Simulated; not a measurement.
# PbOYb3, r2SCAN with spin-orbit coupling: a self-consistent calculation at fixed positions

Program: an electronic-structure code (development build), plane waves with its own PAW datasets. The cell matches entry 1535983 of the Crystallography Open Database, at 1.048 times its volume per atom.

## Input

Lengths are in Å, energies in eV and positions fractional. Keys for the starting density, mixing and convergence are left out.

```yaml
crystal:
  lattice:
    - [4.93605, 0.0, 0.0]
    - [0.0, 4.93605, 0.0]
    - [0.0, 0.0, 4.93605]
  atoms:
    - { symbol: Pb, position: [0.0, 0.0, 0.0] }
    - { symbol: O, position: [0.5, 0.5, 0.5] }
    - { symbol: Yb, position: [0.0, 0.5, 0.5], spin: 1, spin_axis: [0.0, 0.0, 1.0] }
    - { symbol: Yb, position: [0.5, 0.0, 0.5], spin: 1, spin_axis: [0.0, 0.0, 1.0] }
    - { symbol: Yb, position: [0.5, 0.5, 0.0], spin: 1, spin_axis: [0.0, 0.0, 1.0] }
kpoints:
  mp_grid: { grid: [4, 4, 4], shift: [0.0, 0.0, 0.0] }
magnetization:
  noncollinear: true
  spin_orbit: true
scf:
  occupations: { method: fermi_dirac, width: 0.0106 }
hamiltonian:
  pseudopotentials: { kind: paw_fr }
  xc: r2scan
basis:
  ecutwfc: 500
```

## Result

- Free energy: -53807.3988 eV per cell, -10761.4798 eV per atom (its zero depends on the PAW datasets)
- Energy extrapolated to zero smearing: -53807.3977 eV per cell
- Valence electrons: 92
- k-points at the start of the run: 18
- Spin: spinor wavefunctions, with every site's spin moment under 0.01 μB

Electrons near each atom are the smooth valence density's integral over a sphere (radii in Å: Pb 1.40, O 0.95, Yb 1.40). The spheres may overlap, only waves up to 11 Å⁻¹ are summed, and the values aren't ionic charges.

| Atom | Electrons |
|---|---|
| Pb 1 | 12.16 |
| O 2 | 5.67 |
| Yb 3 | 22.04 |
| Yb 4 | 22.04 |
| Yb 5 | 22.04 |

Long-wave Fourier components of the smooth valence density, as its integral over the cell times exp(-iG·r), in electrons:

| h k l | d, Å | Re | Im |
|---|---|---|---|
| 0 0 1 | 4.936 | -14.7 | 0.00 |
| 0 1 0 | 4.936 | -14.7 | 0.00 |
| 1 0 0 | 4.936 | -14.7 | 0.00 |
| 0 1 1 | 3.490 | -4.21 | 0.00 |
| 0 1 -1 | 3.490 | -4.21 | 0.00 |
| 1 0 1 | 3.490 | -4.21 | 0.00 |
| 1 0 -1 | 3.490 | -4.21 | 0.00 |
| 1 1 0 | 3.490 | -4.21 | 0.00 |
| 1 -1 0 | 3.490 | -4.21 | 0.00 |
| 1 1 1 | 2.850 | 50.5 | 0.00 |
| 1 1 -1 | 2.850 | 50.5 | 0.00 |
| 1 -1 1 | 2.850 | 50.5 | 0.00 |
| 1 -1 -1 | 2.850 | 50.5 | 0.00 |
| 0 0 2 | 2.468 | 53.3 | 0.00 |

This state isn't known to be the ground state.
